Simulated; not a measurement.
# Zn2CaSb2, r2SCAN: a self-consistent calculation at fixed positions

Program: an electronic-structure code (development build), plane waves with its own PAW datasets. The cell is a slab in vacuum. It was generated, and needn't be a real material.

## Input

Lengths are in Å, energies in eV and positions fractional. Keys for the starting density, mixing and convergence are left out.

```yaml
crystal:
  lattice:
    - [4.573875, 0.0, 0.0]
    - [-2.111451, -4.11307, 0.0]
    - [0.0, 0.0, 16.753553]
  atoms:
    - { symbol: Zn, position: [0.656984, 0.299642, 0.225375] }
    - { symbol: Zn, position: [0.362741, 0.670676, 0.106138] }
    - { symbol: Ca, position: [0.967488, 0.960597, 0.401362] }
    - { symbol: Sb, position: [0.667345, 0.32428, 0.054524] }
    - { symbol: Sb, position: [0.315256, 0.641842, 0.273928] }
kpoints:
  mp_grid: { grid: [5, 5, 1], shift: [0.0, 0.0, 0.0] }
magnetization:
  spin_polarized: false
scf:
  occupations: { method: fermi_dirac, width: 0.1293 }
  lower_state_search: "off"
hamiltonian:
  pseudopotentials: { kind: paw }
  xc: r2scan
basis:
  ecutwfc: 500
```

## Result

- Free energy: -21471.1225 eV per cell, -4294.2245 eV per atom (its zero depends on the PAW datasets)
- Energy extrapolated to zero smearing: -21471.0357 eV per cell
- Valence electrons: 64
- k-points at the start of the run: 13
- Spin: not polarised

Electrons near each atom are the smooth valence density's integral over a sphere (radii in Å: Zn 1.40, Ca 1.40, Sb 1.40). The spheres may overlap, only waves up to 11 Å⁻¹ are summed, and the values aren't ionic charges.

| Atom | Electrons |
|---|---|
| Zn 1 | 11.02 |
| Zn 2 | 11.03 |
| Ca 3 | 8.23 |
| Sb 4 | 13.00 |
| Sb 5 | 13.12 |

Long-wave Fourier components of the smooth valence density, as its integral over the cell times exp(-iG·r), in electrons:

| h k l | d, Å | Re | Im |
|---|---|---|---|
| 0 0 1 | 16.754 | 15.0 | -44.1 |
| 0 0 2 | 8.377 | -7.84 | -10.6 |
| 0 0 3 | 5.585 | 5.28 | -7.15 |
| 0 0 4 | 4.188 | 5.00 | -11.9 |
| 0 1 0 | 4.113 | -13.0 | -0.24 |
| 1 0 0 | 4.069 | -14.9 | 1.46 |
| 0 1 1 | 3.994 | -10.5 | 3.84 |
| 0 1 -1 | 3.994 | -15.1 | -16.9 |
| 1 0 1 | 3.954 | -17.8 | 16.1 |
| 1 0 -1 | 3.954 | -12.8 | -6.54 |
| 1 -1 0 | 3.924 | -13.7 | 1.81 |
| 1 -1 1 | 3.821 | -9.18 | 7.18 |
| 1 -1 -1 | 3.821 | -17.8 | -14.6 |
| 0 1 2 | 3.692 | 1.71 | 8.07 |

This state isn't known to be the ground state.
